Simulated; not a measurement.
# Ga2Na2P4K4, RPBE: a self-consistent calculation at fixed positions

Program: an electronic-structure code (development build), plane waves with its own PAW datasets. The cell is strained, with displaced atoms. It was generated, and needn't be a real material.

## Input

Lengths are in Å, energies in eV and positions fractional. Keys for the starting density, mixing and convergence are left out.

```yaml
crystal:
  lattice:
    - [0.027324, 0.108568, 6.664011]
    - [6.544533, -0.118716, 0.028229]
    - [3.128543, 6.980466, -3.195008]
  atoms:
    - { symbol: Ga, position: [0.773524, 0.502051, 0.993935] }
    - { symbol: Ga, position: [0.259921, 0.507707, 0.009259] }
    - { symbol: Na, position: [0.265566, 0.999321, 0.002485] }
    - { symbol: Na, position: [0.726824, 0.004708, 0.989786] }
    - { symbol: P, position: [0.605241, 0.601205, 0.1902] }
    - { symbol: P, position: [0.389388, 0.405527, 0.796048] }
    - { symbol: P, position: [0.9277, 0.784802, 0.812522] }
    - { symbol: P, position: [0.095401, 0.18975, 0.207797] }
    - { symbol: K, position: [0.842613, 0.415614, 0.666841] }
    - { symbol: K, position: [0.166316, 0.576524, 0.339127] }
    - { symbol: K, position: [0.666538, 0.060109, 0.362673] }
    - { symbol: K, position: [0.324349, 0.910127, 0.662061] }
kpoints:
  mp_grid: { grid: [3, 3, 3], shift: [0.5, 0.0, 0.0] }
magnetization:
  spin_polarized: false
scf:
  occupations: { method: fermi_dirac }
  lower_state_search: "off"
hamiltonian:
  pseudopotentials: { kind: paw }
  xc: rpbe
basis:
  ecutwfc: 420
```

## Result

- Free energy: -19764.2842 eV per cell, -1647.0237 eV per atom (its zero depends on the PAW datasets)
- Energy extrapolated to zero smearing: -19764.2839 eV per cell
- Valence electrons: 100
- k-points at the start of the run: 14
- Spin: not polarised

Electrons near each atom are the smooth valence density's integral over a sphere (radii in Å: Ga 1.40, Na 1.40, P 1.39, K 1.40). The spheres may overlap, only waves up to 11 Å⁻¹ are summed, and the values aren't ionic charges.

| Atom | Electrons |
|---|---|
| Ga 1 | 11.98 |
| Ga 2 | 12.03 |
| Na 3 | 8.34 |
| Na 4 | 8.33 |
| P 5 | 4.45 |
| P 6 | 4.41 |
| P 7 | 4.51 |
| P 8 | 4.40 |
| K 9 | 7.87 |
| K 10 | 7.88 |
| K 11 | 7.85 |
| K 12 | 7.88 |

Long-wave Fourier components of the smooth valence density, as its integral over the cell times exp(-iG·r), in electrons:

| h k l | d, Å | Re | Im |
|---|---|---|---|
| 0 0 1 | 7.088 | 29.0 | 0.96 |
| 1 0 0 | 6.109 | 0.49 | -1.26 |
| 0 1 0 | 6.024 | -11.2 | 1.73 |
| 1 0 -1 | 5.952 | 0.43 | -0.77 |
| 0 1 1 | 5.858 | -11.6 | 0.90 |
| 1 1 0 | 4.689 | -2.79 | -0.01 |
| 1 -1 -1 | 4.645 | -3.27 | 0.35 |
| 1 -1 0 | 3.977 | -13.9 | 0.80 |
| 1 0 1 | 3.917 | -1.77 | 0.17 |
| 1 1 -1 | 3.915 | -11.4 | -1.81 |
| 1 1 1 | 3.906 | 8.64 | 0.20 |
| 0 1 -1 | 3.899 | -5.99 | 0.73 |
| 1 -1 -2 | 3.800 | 5.87 | 1.25 |
| 1 0 -2 | 3.794 | 1.03 | 1.63 |

This state isn't known to be the ground state.
